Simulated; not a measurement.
# NC3OH5, a composed functional: a self-consistent calculation at fixed positions

Program: an electronic-structure code (development build), plane waves with its own PAW datasets. The system is an isolated atom, molecule or cluster in a periodic box.

## Input

Lengths are in Å, energies in eV and positions fractional. Keys for the starting density, mixing and convergence are left out.

```yaml
crystal:
  lattice:
    - [12.022097, 0.0, 0.0]
    - [0.0, 12.804055, 0.0]
    - [0.0, 0.0, 12.009709]
  atoms:
    - { symbol: "N", position: [0.411488033, 0.480837455, 0.380322944] }
    - { symbol: C, position: [0.472386131, 0.424044815, 0.449094259] }
    - { symbol: C, position: [0.526510192, 0.479090556, 0.547321395] }
    - { symbol: O, position: [0.499345958, 0.583238138, 0.518190303] }
    - { symbol: C, position: [0.414733679, 0.569732182, 0.416376695] }
    - { symbol: H, position: [0.533125168, 0.374712048, 0.404889301] }
    - { symbol: H, position: [0.427010985, 0.353959622, 0.490506924] }
    - { symbol: H, position: [0.623017643, 0.480552395, 0.523931452] }
    - { symbol: H, position: [0.514178986, 0.460576783, 0.622628773] }
    - { symbol: H, position: [0.376982357, 0.646040378, 0.377371227] }
kpoints:
  mp_grid: { grid: [1, 1, 1], shift: [0.0, 0.0, 0.0] }
magnetization:
  spin_polarized: true
scf:
  occupations: { method: fermi_dirac, width: 0.0413 }
hamiltonian:
  pseudopotentials: { kind: paw }
  xc: { exchange: r2scan, correlation: pbe }
total_charge: -1
basis:
  ecutwfc: 500
```

## Result

- Free energy: -1786.6591 eV per cell, -178.6659 eV per atom (its zero depends on the PAW datasets)
- Energy extrapolated to zero smearing: -1786.6589 eV per cell
- Valence electrons: 29
- k-points at the start of the run: 1
- Spin: collinear, with every site's spin moment under 0.01 μB

Electrons near each atom are the smooth valence density's integral over a sphere (radii in Å: N 1.02, C 1.06, O 0.95, H 0.66). The spheres may overlap, only waves up to 11 Å⁻¹ are summed, and the values aren't ionic charges.

| Atom | Electrons |
|---|---|
| N 1 | 5.77 |
| C 2 | 5.04 |
| C 3 | 4.90 |
| O 4 | 5.85 |
| C 5 | 4.74 |
| H 6 | 0.88 |
| H 7 | 0.82 |
| H 8 | 0.79 |
| H 9 | 1.10 |
| H 10 | 0.76 |

Long-wave Fourier components of the smooth valence density, as its integral over the cell times exp(-iG·r), in electrons:

| h k l | d, Å | Re | Im |
|---|---|---|---|
| 0 1 0 | 12.804 | -24.4 | 0.68 |
| 1 0 0 | 12.022 | -25.0 | -4.71 |
| 0 0 1 | 12.010 | -24.1 | -5.11 |
| 1 1 0 | 8.764 | 22.6 | 3.45 |
| 1 -1 0 | 8.764 | 21.4 | 4.56 |
| 0 1 1 | 8.759 | 21.0 | 3.65 |
| 0 1 -1 | 8.759 | 21.3 | -5.12 |
| 1 0 1 | 8.496 | 18.2 | 7.53 |
| 1 0 -1 | 8.496 | 25.4 | -0.56 |
| 1 1 1 | 7.080 | -16.0 | -6.10 |
| 1 1 -1 | 7.080 | -23.1 | 1.56 |
| 1 -1 1 | 7.080 | -15.8 | -6.63 |
| 1 -1 -1 | 7.080 | -21.6 | -0.46 |
| 0 2 0 | 6.402 | 16.2 | -1.12 |

This state isn't known to be the ground state.
